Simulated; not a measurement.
# Ti2O10Fe4, PBE +U: a self-consistent calculation at fixed positions

Program: an electronic-structure code (development build), plane waves with its own PAW datasets. The cell matches entry 1535860 of the Crystallography Open Database, at 1.018 times its volume per atom.

## Input

Lengths are in Å, energies in eV and positions fractional. Keys for the starting density, mixing and convergence are left out.

```yaml
crystal:
  lattice:
    - [5.08036921, 2.53339468, 0.0]
    - [5.08036921, -2.53339468, 0.0]
    - [2.52054916, 0.0, -6.60065749]
  atoms:
    - { symbol: Ti, position: [0.0, 0.0, 0.0], spin: 1.0 }
    - { symbol: Ti, position: [0.0, 0.0, 0.5], spin: -1.0 }
    - { symbol: O, position: [0.2016, 0.7984, 0.25] }
    - { symbol: O, position: [0.7984, 0.2016, 0.75] }
    - { symbol: Fe, position: [0.3652, 0.365, 0.7273], spin: 4.0 }
    - { symbol: Fe, position: [0.635, 0.6348, 0.7727], spin: -4.0 }
    - { symbol: Fe, position: [0.6348, 0.635, 0.2727], spin: 4.0 }
    - { symbol: Fe, position: [0.365, 0.3652, 0.2273], spin: -4.0 }
    - { symbol: O, position: [0.5746, 0.2572, 0.4456] }
    - { symbol: O, position: [0.7428, 0.4254, 0.0544] }
    - { symbol: O, position: [0.4254, 0.7428, 0.5544] }
    - { symbol: O, position: [0.2572, 0.5746, 0.9456] }
    - { symbol: O, position: [0.3457, 0.0323, 0.8417] }
    - { symbol: O, position: [0.9677, 0.6543, 0.6583] }
    - { symbol: O, position: [0.6543, 0.9677, 0.1583] }
    - { symbol: O, position: [0.0323, 0.3457, 0.3417] }
kpoints:
  mp_grid: { grid: [4, 4, 3], shift: [0.0, 0.0, 0.5] }
magnetization:
  spin_polarized: true
scf:
  occupations: { method: fermi_dirac }
hamiltonian:
  pseudopotentials: { kind: paw }
  xc: pbe
  hubbard:
    projectors: all-electron-ortho-atomic
    sites:
      - { species: Fe, l: d, u_eff: 4.73 }
      - { species: Ti, l: d, u_eff: 1.7 }
      - { species: O, l: p, u_eff: 5.77 }
basis:
  ecutwfc: 420
```

## Result

- Free energy: -28569.0766 eV per cell, -1785.5673 eV per atom (its zero depends on the PAW datasets)
- Energy extrapolated to zero smearing: -28569.0766 eV per cell
- Valence electrons: 148
- k-points at the start of the run: 26
- Spin: collinear
- Total spin moment of the cell: about 0.0 μB

Electrons near each atom are the smooth valence density's integral over a sphere (radii in Å: Ti 1.40, O 0.95, Fe 1.40). The spheres may overlap, only waves up to 11 Å⁻¹ are summed, and the values aren't ionic charges. The spin moments are the program's own, from other spheres that don't overlap.

| Atom | Electrons | Spin moment, μB |
|---|---|---|
| Ti 1 | 11.29 | 0.04 |
| Ti 2 | 11.29 | -0.04 |
| O 3 | 5.83 | 0.00 |
| O 4 | 5.83 | 0.00 |
| Fe 5 | 15.82 | 3.93 |
| Fe 6 | 15.82 | -3.93 |
| Fe 7 | 15.82 | 3.93 |
| Fe 8 | 15.82 | -3.93 |
| O 9 | 5.82 | 0.05 |
| O 10 | 5.82 | -0.05 |
| O 11 | 5.82 | 0.05 |
| O 12 | 5.82 | -0.05 |
| O 13 | 5.84 | 0.01 |
| O 14 | 5.84 | -0.01 |
| O 15 | 5.84 | 0.01 |
| O 16 | 5.84 | -0.01 |

Long-wave Fourier components of the smooth valence density, as its integral over the cell times exp(-iG·r), in electrons:

| h k l | d, Å | Re | Im |
|---|---|---|---|
| 1 1 0 | 4.746 | 17.5 | 0.00 |
| 0 1 0 | 4.470 | -19.2 | 0.00 |
| 1 0 0 | 4.470 | -19.2 | 0.00 |
| 1 0 1 | 4.029 | 0.12 | 0.00 |
| 0 1 1 | 4.029 | -0.12 | 0.00 |
| 0 1 -1 | 3.442 | 1.03 | 0.00 |
| 1 0 -1 | 3.442 | -1.03 | 0.00 |
| 1 1 2 | 3.321 | 38.5 | 0.00 |
| 0 0 2 | 3.300 | -31.9 | 0.00 |
| 0 1 2 | 2.898 | 32.7 | 0.00 |
| 1 0 2 | 2.898 | 32.7 | 0.00 |
| 1 2 1 | 2.799 | 2.50 | 0.00 |
| 2 1 1 | 2.799 | -2.50 | 0.00 |
| 1 2 0 | 2.684 | 41.0 | 0.00 |

This state isn't known to be the ground state.
